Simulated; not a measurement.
# GdB2Ru3, revPBE: a self-consistent calculation at fixed positions

Program: an electronic-structure code (development build), plane waves with its own PAW datasets. The cell is strained, with displaced atoms. It was generated, and needn't be a real material.

## Input

Lengths are in Å, energies in eV and positions fractional. Keys for the starting density, mixing and convergence are left out.

```yaml
crystal:
  lattice:
    - [5.353565, -0.090725, -0.053958]
    - [-2.755353, 4.717269, 0.00455]
    - [-0.029705, -0.014258, 3.091276]
  atoms:
    - { symbol: Gd, position: [0.032256, 0.036869, 0.962921] }
    - { symbol: B, position: [0.300864, 0.667522, 0.017026] }
    - { symbol: B, position: [0.663402, 0.353092, 0.954922] }
    - { symbol: Ru, position: [0.485839, 0.978662, 0.486804] }
    - { symbol: Ru, position: [0.505923, 0.489759, 0.491104] }
    - { symbol: Ru, position: [0.023941, 0.54171, 0.480694] }
kpoints:
  mp_grid: { grid: [4, 4, 6], shift: [0.0, 0.0, 0.5] }
magnetization:
  spin_polarized: false
scf:
  occupations: { method: fermi_dirac }
  lower_state_search: "off"
hamiltonian:
  pseudopotentials: { kind: paw }
  xc: revpbe
basis:
  ecutwfc: 420
```

## Result

- Free energy: -27299.3547 eV per cell, -4549.8925 eV per atom (its zero depends on the PAW datasets)
- Energy extrapolated to zero smearing: -27298.9623 eV per cell
- Valence electrons: 72
- k-points at the start of the run: 48
- Spin: not polarised

Electrons near each atom are the smooth valence density's integral over a sphere (radii in Å: Gd 1.40, B 1.15, Ru 1.40). The spheres may overlap, only waves up to 11 Å⁻¹ are summed, and the values aren't ionic charges.

| Atom | Electrons |
|---|---|
| Gd 1 | 16.03 |
| B 2 | 3.47 |
| B 3 | 3.17 |
| Ru 4 | 15.62 |
| Ru 5 | 15.61 |
| Ru 6 | 15.85 |

Long-wave Fourier components of the smooth valence density, as its integral over the cell times exp(-iG·r), in electrons:

| h k l | d, Å | Re | Im |
|---|---|---|---|
| 1 -1 0 | 4.712 | -1.06 | -2.17 |
| 0 1 0 | 4.670 | -1.24 | 1.15 |
| 1 0 0 | 4.576 | -1.01 | -5.61 |
| 0 0 1 | 3.091 | -16.3 | 0.18 |
| 1 -2 0 | 2.731 | 2.33 | 9.38 |
| 2 -1 0 | 2.675 | 2.76 | 1.04 |
| 1 1 0 | 2.652 | 2.94 | -2.07 |
| 1 -1 -1 | 2.599 | 15.9 | -1.84 |
| 0 1 -1 | 2.589 | 14.4 | -7.32 |
| 1 0 -1 | 2.588 | 16.4 | -2.34 |
| 1 -1 1 | 2.570 | 16.1 | 4.81 |
| 0 1 1 | 2.566 | 16.6 | -1.93 |
| 1 0 1 | 2.536 | 15.7 | 1.80 |
| 2 -2 0 | 2.356 | 29.2 | -0.48 |

This state isn't known to be the ground state.
